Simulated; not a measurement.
# CdRb2Se2O6, r2SCAN with spin-orbit coupling: a self-consistent calculation at fixed positions

Program: an electronic-structure code (development build), plane waves with its own PAW datasets. The cell matches entry 1560328 of the Crystallography Open Database, at 1.048 times its volume per atom.

## Input

Lengths are in Å, energies in eV and positions fractional. Keys for the starting density, mixing and convergence are left out.

```yaml
crystal:
  lattice:
    - [5.841052, 0.0, 0.0]
    - [-2.920526, 5.058504, 0.0]
    - [-2.920526, 1.686168, 6.659641]
  atoms:
    - { symbol: Cd, position: [0.0, 0.0, 0.0] }
    - { symbol: Rb, position: [0.8038, 0.1962, 0.4113] }
    - { symbol: Rb, position: [0.1962, 0.8038, 0.5887] }
    - { symbol: Se, position: [0.62695, 0.37305, 0.88075] }
    - { symbol: Se, position: [0.37305, 0.62695, 0.11925] }
    - { symbol: O, position: [0.74441, 0.25559, 0.77203] }
    - { symbol: O, position: [0.74441, 0.71679, 0.77203] }
    - { symbol: O, position: [0.28321, 0.25559, 0.77203] }
    - { symbol: O, position: [0.25559, 0.74441, 0.22797] }
    - { symbol: O, position: [0.71679, 0.74441, 0.22797] }
    - { symbol: O, position: [0.25559, 0.28321, 0.22797] }
kpoints:
  mp_grid: { grid: [4, 4, 3], shift: [0.0, 0.0, 0.5] }
magnetization:
  noncollinear: true
  spin_orbit: true
scf:
  occupations: { method: fermi_dirac }
hamiltonian:
  pseudopotentials: { kind: paw_fr }
  xc: r2scan
basis:
  ecutwfc: 500
```

## Result

- Free energy: -29168.8727 eV per cell, -2651.7157 eV per atom (its zero depends on the PAW datasets)
- Energy extrapolated to zero smearing: -29168.8727 eV per cell
- Valence electrons: 106
- k-points at the start of the run: 17
- Spin: spinor wavefunctions, with every site's spin moment under 0.01 μB

Electrons near each atom are the smooth valence density's integral over a sphere (radii in Å: Cd 1.40, Rb 1.40, Se 1.40, O 0.95). The spheres may overlap, only waves up to 11 Å⁻¹ are summed, and the values aren't ionic charges.

| Atom | Electrons |
|---|---|
| Cd 1 | 18.52 |
| Rb 2 | 7.45 |
| Rb 3 | 7.45 |
| Se 4 | 16.70 |
| Se 5 | 16.70 |
| O 6 | 5.74 |
| O 7 | 5.74 |
| O 8 | 5.74 |
| O 9 | 5.74 |
| O 10 | 5.74 |
| O 11 | 5.74 |

Long-wave Fourier components of the smooth valence density, as its integral over the cell times exp(-iG·r), in electrons:

| h k l | d, Å | Re | Im |
|---|---|---|---|
| 0 0 1 | 6.660 | 31.3 | 0.00 |
| 0 1 0 | 4.904 | -0.52 | 0.00 |
| 1 0 0 | 4.904 | -0.52 | 0.00 |
| 1 -1 -1 | 4.904 | -0.54 | 0.00 |
| 0 1 1 | 4.513 | 16.6 | 0.00 |
| 1 0 -1 | 4.513 | 16.6 | 0.00 |
| 1 -1 0 | 4.513 | 16.6 | 0.00 |
| 0 1 -1 | 3.554 | -16.5 | 0.00 |
| 1 0 1 | 3.554 | -16.5 | 0.00 |
| 1 -1 -2 | 3.554 | -16.5 | 0.00 |
| 0 0 2 | 3.330 | -7.31 | 0.00 |
| 0 1 2 | 3.136 | 41.8 | 0.00 |
| 1 0 -2 | 3.136 | 41.8 | 0.00 |
| 1 -1 1 | 3.135 | 41.8 | 0.00 |

This state isn't known to be the ground state.
